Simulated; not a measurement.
# Cl6Br2SbZn3, a composed functional: a self-consistent calculation at fixed positions

Program: an electronic-structure code (development build), plane waves with its own PAW datasets. The cell is a known structure type with other elements put in, then strained and with its atoms displaced. It was generated, and needn't be a real material.

## Input

Lengths are in Å, energies in eV and positions fractional. Keys for the starting density, mixing and convergence are left out.

```yaml
crystal:
  lattice:
    - [6.671757, 0.051056, 0.000298]
    - [1.092496, 6.655066, 0.012242]
    - [0.886262, 0.140042, 7.168645]
  atoms:
    - { symbol: Cl, position: [0.705604, 0.692859, 0.441845] }
    - { symbol: Cl, position: [0.293128, 0.298138, 0.555873] }
    - { symbol: Cl, position: [0.842485, 0.21575, 0.49526] }
    - { symbol: Cl, position: [0.154441, 0.773469, 0.501297] }
    - { symbol: Br, position: [0.489218, 0.26144, 0.906793] }
    - { symbol: Br, position: [0.502549, 0.74314, 0.093006] }
    - { symbol: Sb, position: [0.99403, 0.487676, 0.518981] }
    - { symbol: Zn, position: [0.653639, 0.234206, 0.162783] }
    - { symbol: Zn, position: [0.338377, 0.78333, 0.823569] }
    - { symbol: Zn, position: [0.016734, 0.000142, 0.002643] }
    - { symbol: Cl, position: [0.100231, 0.455488, 0.200247] }
    - { symbol: Cl, position: [0.913841, 0.528317, 0.806316] }
kpoints:
  mp_grid: { grid: [3, 3, 3], shift: [0.5, 0.0, 0.0] }
magnetization:
  spin_polarized: false
scf:
  occupations: { method: fermi_dirac }
  lower_state_search: "off"
hamiltonian:
  pseudopotentials: { kind: paw }
  xc: { exchange: r2scan, correlation: pbe }
total_charge: 1
basis:
  ecutwfc: 500
```

## Result

- Free energy: -28569.1082 eV per cell, -2380.7590 eV per atom (its zero depends on the PAW datasets)
- Energy extrapolated to zero smearing: -28569.1075 eV per cell
- Valence electrons: 106
- k-points at the start of the run: 14
- Spin: not polarised

Electrons near each atom are the smooth valence density's integral over a sphere (radii in Å: Cl 1.28, Br 1.40, Sb 1.40, Zn 1.40). The spheres may overlap, only waves up to 11 Å⁻¹ are summed, and the values aren't ionic charges.

| Atom | Electrons |
|---|---|
| Cl 1 | 6.31 |
| Cl 2 | 6.35 |
| Cl 3 | 6.30 |
| Cl 4 | 6.25 |
| Br 5 | 6.11 |
| Br 6 | 6.06 |
| Sb 7 | 13.76 |
| Zn 8 | 10.81 |
| Zn 9 | 10.80 |
| Zn 10 | 10.79 |
| Cl 11 | 6.29 |
| Cl 12 | 6.44 |

Long-wave Fourier components of the smooth valence density, as its integral over the cell times exp(-iG·r), in electrons:

| h k l | d, Å | Re | Im |
|---|---|---|---|
| 0 0 1 | 7.168 | -1.35 | 1.50 |
| 0 1 0 | 6.645 | -13.0 | -1.78 |
| 1 0 0 | 6.530 | 13.8 | -1.70 |
| 1 0 1 | 5.138 | -3.10 | 0.22 |
| 1 1 0 | 5.100 | 4.39 | -2.80 |
| 0 1 1 | 4.924 | 10.1 | -0.50 |
| 0 1 -1 | 4.824 | 31.1 | 0.44 |
| 1 0 -1 | 4.567 | -27.5 | -2.66 |
| 1 1 1 | 4.384 | 30.8 | -1.25 |
| 1 -1 0 | 4.313 | -21.8 | -1.34 |
| 1 1 -1 | 3.959 | 14.8 | 1.65 |
| 1 -1 1 | 3.806 | 11.8 | -4.77 |
| 1 -1 -1 | 3.595 | 3.98 | 0.40 |
| 0 0 2 | 3.584 | 20.7 | -2.91 |

This state isn't known to be the ground state.
